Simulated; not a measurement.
# Cr2O4, a composed functional: a self-consistent calculation at fixed positions

Program: an electronic-structure code (development build), plane waves with its own PAW datasets. The cell is a known structure type with other elements put in, at an estimated volume. It was generated, and needn't be a real material.

## Input

Lengths are in Å, energies in eV and positions fractional. Keys for the starting density, mixing and convergence are left out.

```yaml
crystal:
  lattice:
    - [4.500775, 0.0, 0.0]
    - [0.0, 4.500775, 0.0]
    - [0.0, 0.0, 3.102747]
  atoms:
    - { symbol: Cr, position: [0.0, 0.0, 0.0], spin: 3.0 }
    - { symbol: Cr, position: [0.5, 0.5, 0.5], spin: -3.0 }
    - { symbol: O, position: [0.31, 0.31, 0.0] }
    - { symbol: O, position: [0.19, 0.81, 0.5] }
    - { symbol: O, position: [0.69, 0.69, 0.0] }
    - { symbol: O, position: [0.81, 0.19, 0.5] }
kpoints:
  mp_grid: { grid: [4, 4, 6], shift: [0, 0, 0] }
magnetization:
  spin_polarized: true
scf:
  occupations: { method: fermi_dirac }
hamiltonian:
  pseudopotentials: { kind: paw }
  xc:
    exchange: pbe
    correlation: pbe
    exx: { coeff: 0.217, omega: 0.117 }
basis:
  ecutwfc: 420
```

## Result

- Free energy: -9023.0670 eV per cell, -1503.8445 eV per atom (its zero depends on the PAW datasets)
- Energy extrapolated to zero smearing: -9023.0564 eV per cell
- Valence electrons: 52
- k-points at the start of the run: 28
- Spin: collinear
- Total spin moment of the cell: about 4.0 μB

Electrons near each atom are the smooth valence density's integral over a sphere (radii in Å: Cr 1.40, O 0.95). The spheres may overlap, only waves up to 11 Å⁻¹ are summed, and the values aren't ionic charges. The spin moments are the program's own, from other spheres that don't overlap.

| Atom | Electrons | Spin moment, μB |
|---|---|---|
| Cr 1 | 14.01 | 2.07 |
| Cr 2 | 14.01 | 2.07 |
| O 3 | 5.69 | -0.23 |
| O 4 | 5.69 | -0.23 |
| O 5 | 5.69 | -0.23 |
| O 6 | 5.69 | -0.23 |

Long-wave Fourier components of the smooth valence density, as its integral over the cell times exp(-iG·r), in electrons:

| h k l | d, Å | Re | Im |
|---|---|---|---|
| 1 1 0 | 3.183 | 21.4 | 0.00 |
| 1 -1 0 | 3.183 | 21.4 | 0.00 |
| 0 1 1 | 2.554 | 10.5 | 0.00 |
| 0 1 -1 | 2.554 | 10.5 | 0.00 |
| 1 0 1 | 2.554 | 10.5 | 0.00 |
| 1 0 -1 | 2.554 | 10.5 | 0.00 |
| 0 2 0 | 2.250 | 4.62 | 0.00 |
| 2 0 0 | 2.250 | 4.62 | 0.00 |
| 1 1 1 | 2.222 | -11.9 | 0.00 |
| 1 1 -1 | 2.222 | -11.9 | 0.00 |
| 1 -1 1 | 2.222 | 11.9 | 0.00 |
| 1 -1 -1 | 2.222 | 11.9 | 0.00 |
| 1 2 0 | 2.013 | 7.74 | 0.00 |
| 1 -2 0 | 2.013 | -7.74 | 0.00 |

This state isn't known to be the ground state.
